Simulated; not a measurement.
# Sm2W2Sb4, a composed functional: a self-consistent calculation at fixed positions

Program: an electronic-structure code (development build), plane waves with its own PAW datasets. The cell is a known structure type with other elements put in, at an estimated volume. It was generated, and needn't be a real material.

## Input

Lengths are in Å, energies in eV and positions fractional. Keys for the starting density, mixing and convergence are left out.

```yaml
crystal:
  lattice:
    - [4.351114, 0.0, 0.0]
    - [2.175557, -11.15524, 0.0]
    - [0.0, 0.0, -4.374542]
  atoms:
    - { symbol: Sm, position: [0.13863, 0.72274, 0.75] }
    - { symbol: Sm, position: [0.86137, 0.27726, 0.25] }
    - { symbol: W, position: [0.1538, 0.0, 0.0] }
    - { symbol: W, position: [0.8462, 0.0, 0.5] }
    - { symbol: Sb, position: [0.40698, 0.18604, 0.75] }
    - { symbol: Sb, position: [0.59302, 0.81396, 0.25] }
    - { symbol: Sb, position: [0.75016, 0.49968, 0.75] }
    - { symbol: Sb, position: [0.24984, 0.50032, 0.25] }
kpoints:
  mp_grid: { grid: [4, 2, 4], shift: [0.0, 0.0, 0.0] }
magnetization:
  spin_polarized: false
scf:
  occupations: { method: methfessel_paxton, width: 0.0166 }
  lower_state_search: "off"
hamiltonian:
  pseudopotentials: { kind: paw }
  xc: { exchange: rpbe, correlation: vwn5 }
basis:
  ecutwfc: 420
```

## Result

- Free energy: -63821.5905 eV per cell, -7977.6988 eV per atom (its zero depends on the PAW datasets)
- Energy extrapolated to zero smearing: -63821.5906 eV per cell
- Valence electrons: 120
- k-points at the start of the run: 18
- Spin: not polarised

Electrons near each atom are the smooth valence density's integral over a sphere (radii in Å: Sm 1.40, W 1.40, Sb 1.40). The spheres may overlap, only waves up to 11 Å⁻¹ are summed, and the values aren't ionic charges.

| Atom | Electrons |
|---|---|
| Sm 1 | 13.74 |
| Sm 2 | 13.74 |
| W 3 | 12.46 |
| W 4 | 12.46 |
| Sb 5 | 13.29 |
| Sb 6 | 13.29 |
| Sb 7 | 13.18 |
| Sb 8 | 13.18 |

Long-wave Fourier components of the smooth valence density, as its integral over the cell times exp(-iG·r), in electrons:

| h k l | d, Å | Re | Im |
|---|---|---|---|
| 0 1 0 | 11.155 | 3.99 | 0.00 |
| 0 2 0 | 5.578 | 6.20 | 0.00 |
| 1 0 0 | 4.271 | 7.35 | 0.00 |
| 1 1 0 | 4.271 | 7.35 | 0.00 |
| 0 1 1 | 4.073 | -1.51 | 0.00 |
| 0 1 -1 | 4.073 | 1.51 | 0.00 |
| 1 2 0 | 3.756 | -3.77 | 0.00 |
| 1 -1 0 | 3.756 | -3.77 | 0.00 |
| 0 3 0 | 3.718 | -11.9 | 0.00 |
| 0 2 1 | 3.442 | 20.7 | 0.00 |
| 0 2 -1 | 3.442 | -20.7 | 0.00 |
| 1 3 0 | 3.115 | 20.7 | 0.00 |
| 1 -2 0 | 3.115 | 20.7 | 0.00 |
| 1 0 1 | 3.056 | 5.42 | -12.3 |

This state isn't known to be the ground state.
